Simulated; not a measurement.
# Ti2Ge2Dy2, PBE: a self-consistent calculation at fixed positions

Program: an electronic-structure code (development build), plane waves with its own PAW datasets. The cell is strained, with displaced atoms. It was generated, and needn't be a real material.

## Input

Lengths are in Å, energies in eV and positions fractional. Keys for the starting density, mixing and convergence are left out.

```yaml
crystal:
  lattice:
    - [3.988697, 0.120228, -0.056818]
    - [0.120228, 4.07683, 0.064943]
    - [-0.10713, 0.122449, 7.471262]
  atoms:
    - { symbol: Ti, position: [0.74221, 0.251242, 0.955571] }
    - { symbol: Ti, position: [0.285588, 0.744391, 0.986477] }
    - { symbol: Ge, position: [0.252981, 0.235058, 0.257495] }
    - { symbol: Ge, position: [0.712135, 0.815862, 0.761788] }
    - { symbol: Dy, position: [0.27832, 0.252529, 0.635333] }
    - { symbol: Dy, position: [0.785821, 0.668984, 0.324326] }
kpoints:
  mp_grid: { grid: [5, 5, 3], shift: [0.5, 0.5, 0.0] }
magnetization:
  spin_polarized: false
scf:
  occupations: { method: fermi_dirac }
  lower_state_search: "off"
hamiltonian:
  pseudopotentials: { kind: paw }
  xc: pbe
basis:
  ecutwfc: 420
```

## Result

- Free energy: -34794.8751 eV per cell, -5799.1459 eV per atom (its zero depends on the PAW datasets)
- Energy extrapolated to zero smearing: -34794.1021 eV per cell
- Valence electrons: 92
- k-points at the start of the run: 38
- Spin: not polarised

Electrons near each atom are the smooth valence density's integral over a sphere (radii in Å: Ti 1.40, Ge 1.40, Dy 1.40). The spheres may overlap, only waves up to 11 Å⁻¹ are summed, and the values aren't ionic charges.

| Atom | Electrons |
|---|---|
| Ti 1 | 11.06 |
| Ti 2 | 10.96 |
| Ge 3 | 13.18 |
| Ge 4 | 13.45 |
| Dy 5 | 18.07 |
| Dy 6 | 18.03 |

Long-wave Fourier components of the smooth valence density, as its integral over the cell times exp(-iG·r), in electrons:

| h k l | d, Å | Re | Im |
|---|---|---|---|
| 0 0 1 | 7.466 | 1.52 | 1.33 |
| 0 1 0 | 4.070 | -2.37 | -2.90 |
| 1 0 0 | 3.982 | -4.63 | -0.27 |
| 0 0 2 | 3.733 | -16.7 | 5.98 |
| 0 1 1 | 3.625 | 6.18 | 14.7 |
| 1 0 -1 | 3.558 | -2.40 | 11.5 |
| 0 1 -1 | 3.524 | 0.20 | -3.97 |
| 1 0 1 | 3.470 | -1.96 | -3.13 |
| 1 1 0 | 2.936 | -29.1 | -1.15 |
| 0 1 2 | 2.798 | -19.5 | -6.89 |
| 1 0 -2 | 2.765 | 23.0 | -9.30 |
| 1 -1 0 | 2.764 | 23.8 | -3.87 |
| 1 1 1 | 2.734 | 18.7 | 3.08 |
| 1 1 -1 | 2.730 | 32.5 | -4.80 |

This state isn't known to be the ground state.
